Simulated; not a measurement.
# SnSe2, PBE with spin-orbit coupling: a self-consistent calculation at fixed positions

Program: an electronic-structure code (development build), plane waves with its own PAW datasets. The cell is a known structure type with other elements put in, then strained and with its atoms displaced. It was generated, and needn't be a real material.

## Input

Lengths are in Å, energies in eV and positions fractional. Keys for the starting density, mixing and convergence are left out.

```yaml
crystal:
  lattice:
    - [3.90339, 0.014998, 0.005569]
    - [-1.938706, 3.404348, -0.005398]
    - [0.008785, -0.004761, 6.04905]
  atoms:
    - { symbol: Sn, position: [0.035861, 0.966979, 0.517473] }
    - { symbol: Se, position: [0.695101, 0.323122, 0.248252] }
    - { symbol: Se, position: [0.258759, 0.637096, 0.751811] }
kpoints:
  mp_grid: { grid: [5, 5, 3], shift: [0.0, 0.5, 0.5] }
magnetization:
  noncollinear: true
  spin_orbit: true
scf:
  occupations: { method: fermi_dirac }
hamiltonian:
  pseudopotentials: { kind: paw_fr }
  xc: pbe
basis:
  ecutwfc: 420
```

## Result

- Free energy: -16965.2568 eV per cell, -5655.0856 eV per atom (its zero depends on the PAW datasets)
- Energy extrapolated to zero smearing: -16965.2548 eV per cell
- Valence electrons: 46
- k-points at the start of the run: 38
- Spin: spinor wavefunctions, with every site's spin moment under 0.01 μB

Electrons near each atom are the smooth valence density's integral over a sphere (radii in Å: Sn 1.40, Se 1.40). The spheres may overlap, only waves up to 11 Å⁻¹ are summed, and the values aren't ionic charges.

| Atom | Electrons |
|---|---|
| Sn 1 | 12.24 |
| Se 2 | 14.90 |
| Se 3 | 15.08 |

Long-wave Fourier components of the smooth valence density, as its integral over the cell times exp(-iG·r), in electrons:

| h k l | d, Å | Re | Im |
|---|---|---|---|
| 0 0 1 | 6.049 | -11.4 | 1.26 |
| 0 1 0 | 3.412 | -4.13 | 0.24 |
| 1 0 0 | 3.399 | 4.08 | -2.65 |
| 1 -1 0 | 3.377 | -8.55 | -4.03 |
| 0 0 2 | 3.025 | -13.8 | -1.74 |
| 0 1 -1 | 2.974 | 10.2 | -0.24 |
| 0 1 1 | 2.970 | -26.0 | -3.05 |
| 1 0 1 | 2.966 | 13.3 | 5.69 |
| 1 0 -1 | 2.961 | -28.9 | -2.14 |
| 1 -1 1 | 2.953 | -22.2 | 3.75 |
| 1 -1 -1 | 2.945 | 7.53 | 2.88 |
| 0 1 -2 | 2.265 | 15.4 | 3.75 |
| 1 0 2 | 2.262 | 9.14 | -2.08 |
| 0 1 2 | 2.261 | 15.4 | 1.05 |

This state isn't known to be the ground state.
